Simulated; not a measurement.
# LaMn2O3, a composed functional: a self-consistent calculation at fixed positions

Program: an electronic-structure code (development build), plane waves with its own PAW datasets. The cell is a known structure type with other elements put in, at an estimated volume. It was generated, and needn't be a real material.

## Input

Lengths are in Å, energies in eV and positions fractional. Keys for the starting density, mixing and convergence are left out.

```yaml
crystal:
  lattice:
    - [0.0, 0.0, 3.529719]
    - [0.0, -4.357494, 0.0]
    - [5.449103, 2.178747, -1.764859]
  atoms:
    - { symbol: La, position: [0.5, 0.0, 0.0] }
    - { symbol: Mn, position: [0.1883, 0.6883, 0.3766], spin: 4.5 }
    - { symbol: Mn, position: [0.8117, 0.3117, 0.6234], spin: 4.5 }
    - { symbol: O, position: [0.203, 0.203, 0.406] }
    - { symbol: O, position: [0.797, 0.797, 0.594] }
    - { symbol: O, position: [0.0, 0.5, 0.0] }
kpoints:
  mp_grid: { grid: [3, 3, 2], shift: [0, 0, 0] }
magnetization:
  spin_polarized: true
scf:
  occupations: { method: fermi_dirac }
hamiltonian:
  pseudopotentials: { kind: paw }
  xc:
    exchange: pbe
    correlation: pbe
    exx: { coeff: 0.396, omega: 0.325 }
basis:
  ecutwfc: 420
```

## Result

The hybrid ran on the mesh above. Its free energy and density were then corrected to a 5×5×4 mesh, by adding the change that a PBE run showed between the two meshes.

- Free energy: -15759.8102 eV per cell, -2626.6350 eV per atom (its zero depends on the PAW datasets)
- Valence electrons: 59
- k-points at the start of the run: 10
- Spin: collinear
- Total spin moment of the cell: about 9.2 μB

Electrons near each atom are the smooth valence density's integral over a sphere (radii in Å: La 1.40, Mn 1.40, O 0.95). The spheres may overlap, only waves up to 11 Å⁻¹ are summed, and the values aren't ionic charges. The spin moments are the program's own, from other spheres that don't overlap.

| Atom | Electrons | Spin moment, μB |
|---|---|---|
| La 1 | 8.11 | -0.18 |
| Mn 2 | 14.33 | 4.09 |
| Mn 3 | 14.33 | 4.09 |
| O 4 | 5.73 | 0.15 |
| O 5 | 5.73 | 0.15 |
| O 6 | 5.69 | 0.10 |

Long-wave Fourier components of the smooth valence density, as its integral over the cell times exp(-iG·r), in electrons:

| h k l | d, Å | Re | Im |
|---|---|---|---|
| 0 0 1 | 5.449 | -14.7 | 0.00 |
| 0 1 0 | 4.046 | -5.27 | 0.00 |
| 0 1 -1 | 4.046 | -5.27 | 0.00 |
| 1 0 0 | 3.358 | 11.3 | 0.00 |
| 1 0 -1 | 3.358 | 11.3 | 0.00 |
| 0 1 1 | 2.790 | 10.7 | 0.00 |
| 0 1 -2 | 2.790 | 10.7 | 0.00 |
| 1 1 -1 | 2.743 | -18.7 | 0.00 |
| 1 -1 0 | 2.743 | -18.7 | 0.00 |
| 0 0 2 | 2.725 | 11.2 | 0.00 |
| 1 0 1 | 2.531 | -22.1 | 0.00 |
| 1 0 -2 | 2.531 | -22.1 | 0.00 |
| 1 1 0 | 2.450 | 0.07 | 0.00 |
| 1 1 -2 | 2.450 | 0.07 | 0.00 |

This state isn't known to be the ground state.
